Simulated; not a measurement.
# NaW, PBE: a self-consistent calculation at fixed positions

Program: an electronic-structure code (development build), plane waves with its own PAW datasets. The cell is a known structure type with other elements put in, at an estimated volume. It was generated, and needn't be a real material.

## Input

Lengths are in Å, energies in eV and positions fractional. Keys for the starting density, mixing and convergence are left out.

```yaml
crystal:
  lattice:
    - [0.0, 2.65766, 2.65766]
    - [2.65766, 0.0, 2.65766]
    - [2.65766, 2.65766, 0.0]
  atoms:
    - { symbol: Na, position: [0.0, 0.0, 0.0] }
    - { symbol: W, position: [0.5, 0.5, 0.5] }
kpoints:
  mp_grid: { grid: [6, 6, 6], shift: [0.0, 0.0, 0.0] }
magnetization:
  spin_polarized: false
scf:
  occupations: { method: cold, width: 0.1933 }
  lower_state_search: "off"
hamiltonian:
  pseudopotentials: { kind: paw }
  xc: pbe
basis:
  ecutwfc: 420
```

## Result

- Free energy: -11864.7709 eV per cell, -5932.3855 eV per atom (its zero depends on the PAW datasets)
- Energy extrapolated to zero smearing: -11864.7705 eV per cell
- Valence electrons: 23
- k-points at the start of the run: 16
- Spin: not polarised

Electrons near each atom are the smooth valence density's integral over a sphere (radii in Å: Na 1.40, W 1.40). The spheres may overlap, only waves up to 11 Å⁻¹ are summed, and the values aren't ionic charges.

| Atom | Electrons |
|---|---|
| Na 1 | 8.99 |
| W 2 | 12.00 |

Long-wave Fourier components of the smooth valence density, as its integral over the cell times exp(-iG·r), in electrons:

| h k l | d, Å | Re | Im |
|---|---|---|---|
| 0 0 1 | 3.069 | -0.72 | 0.00 |
| 0 1 0 | 3.069 | -0.72 | 0.00 |
| 1 0 0 | 3.069 | -0.72 | 0.00 |
| 1 1 1 | 3.069 | -0.72 | 0.00 |
| 0 1 1 | 2.658 | 12.4 | 0.00 |
| 1 0 1 | 2.658 | 12.4 | 0.00 |
| 1 1 0 | 2.658 | 12.4 | 0.00 |
| 1 2 1 | 1.879 | 8.57 | 0.00 |
| 2 1 1 | 1.879 | 8.57 | 0.00 |
| 0 1 -1 | 1.879 | 8.57 | 0.00 |
| 1 0 -1 | 1.879 | 8.57 | 0.00 |
| 1 1 2 | 1.879 | 8.57 | 0.00 |
| 1 -1 0 | 1.879 | 8.57 | 0.00 |
| 0 1 2 | 1.603 | 2.00 | 0.00 |

This state isn't known to be the ground state.
